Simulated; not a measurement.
# RbF3V, r2SCAN with spin-orbit coupling: a self-consistent calculation at fixed positions

Program: an electronic-structure code (development build), plane waves with its own PAW datasets. The cell is a crystal's, with a point defect. It was generated, and needn't be a real material.

## Input

Lengths are in Å, energies in eV and positions fractional. Keys for the starting density, mixing and convergence are left out.

```yaml
crystal:
  lattice:
    - [4.024456, 0.004043, 0.001146]
    - [0.004043, 4.03616, -0.00621]
    - [0.001146, -0.00621, 4.034724]
  atoms:
    - { symbol: Rb, position: [0.011656, 0.005631, 0.018203] }
    - { symbol: F, position: [0.507311, 0.518926, 0.994577] }
    - { symbol: F, position: [0.013461, 0.511862, 0.469755] }
    - { symbol: V, position: [0.507277, 0.028946, 0.526859], spin: 2, spin_axis: [0.00028, -0.00154, 1.0] }
    - { symbol: F, position: [0.508628, 0.493927, 0.498197] }
kpoints:
  mp_grid: { grid: [5, 5, 5], shift: [0.0, 0.5, 0.0] }
magnetization:
  noncollinear: true
  spin_orbit: true
scf:
  occupations: { method: fermi_dirac }
hamiltonian:
  pseudopotentials: { kind: paw_fr }
  xc: r2scan
basis:
  ecutwfc: 500
```

## Result

- Free energy: -8616.0412 eV per cell, -1723.2082 eV per atom (its zero depends on the PAW datasets)
- Energy extrapolated to zero smearing: -8616.0136 eV per cell
- Valence electrons: 43
- k-points at the start of the run: 125
- Spin: spinor wavefunctions
- Total spin moment of the cell: about (0.0, 0.0, 3.0) μB

Electrons near each atom are the smooth valence density's integral over a sphere (radii in Å: Rb 1.40, F 0.96, V 1.40). The spheres may overlap, only waves up to 11 Å⁻¹ are summed, and the values aren't ionic charges. The spin moments are the program's own, under a smooth weight round each atom that overlaps its neighbours', so an atom can show some of a neighbour's spin and they needn't add up to the total.

| Atom | Electrons | Spin moment (x, y, z), μB |
|---|---|---|
| Rb 1 | 7.58 | 0.00, 0.00, 0.09 |
| F 2 | 6.72 | 0.00, 0.00, -0.03 |
| F 3 | 6.70 | 0.00, 0.00, -0.06 |
| V 4 | 12.00 | 0.00, 0.00, 2.56 |
| F 5 | 6.78 | 0.00, 0.00, 0.04 |

Long-wave Fourier components of the smooth valence density, as its integral over the cell times exp(-iG·r), in electrons:

| h k l | d, Å | Re | Im |
|---|---|---|---|
| 0 1 0 | 4.036 | -3.47 | -1.02 |
| 0 0 1 | 4.035 | -10.1 | -0.03 |
| 1 0 0 | 4.024 | -10.3 | 0.13 |
| 0 1 -1 | 2.858 | 0.96 | -0.01 |
| 1 1 0 | 2.853 | 1.25 | 1.32 |
| 1 0 1 | 2.850 | 6.25 | -3.17 |
| 0 1 1 | 2.849 | 1.52 | 3.57 |
| 1 0 -1 | 2.849 | 6.61 | 2.69 |
| 1 -1 0 | 2.847 | 1.09 | -1.33 |
| 1 1 -1 | 2.331 | 13.9 | -2.81 |
| 1 -1 1 | 2.329 | 14.2 | 1.11 |
| 1 1 1 | 2.327 | 13.7 | -3.73 |
| 1 -1 -1 | 2.323 | 13.9 | 2.05 |
| 0 2 0 | 2.018 | 19.5 | -3.52 |

This state isn't known to be the ground state.
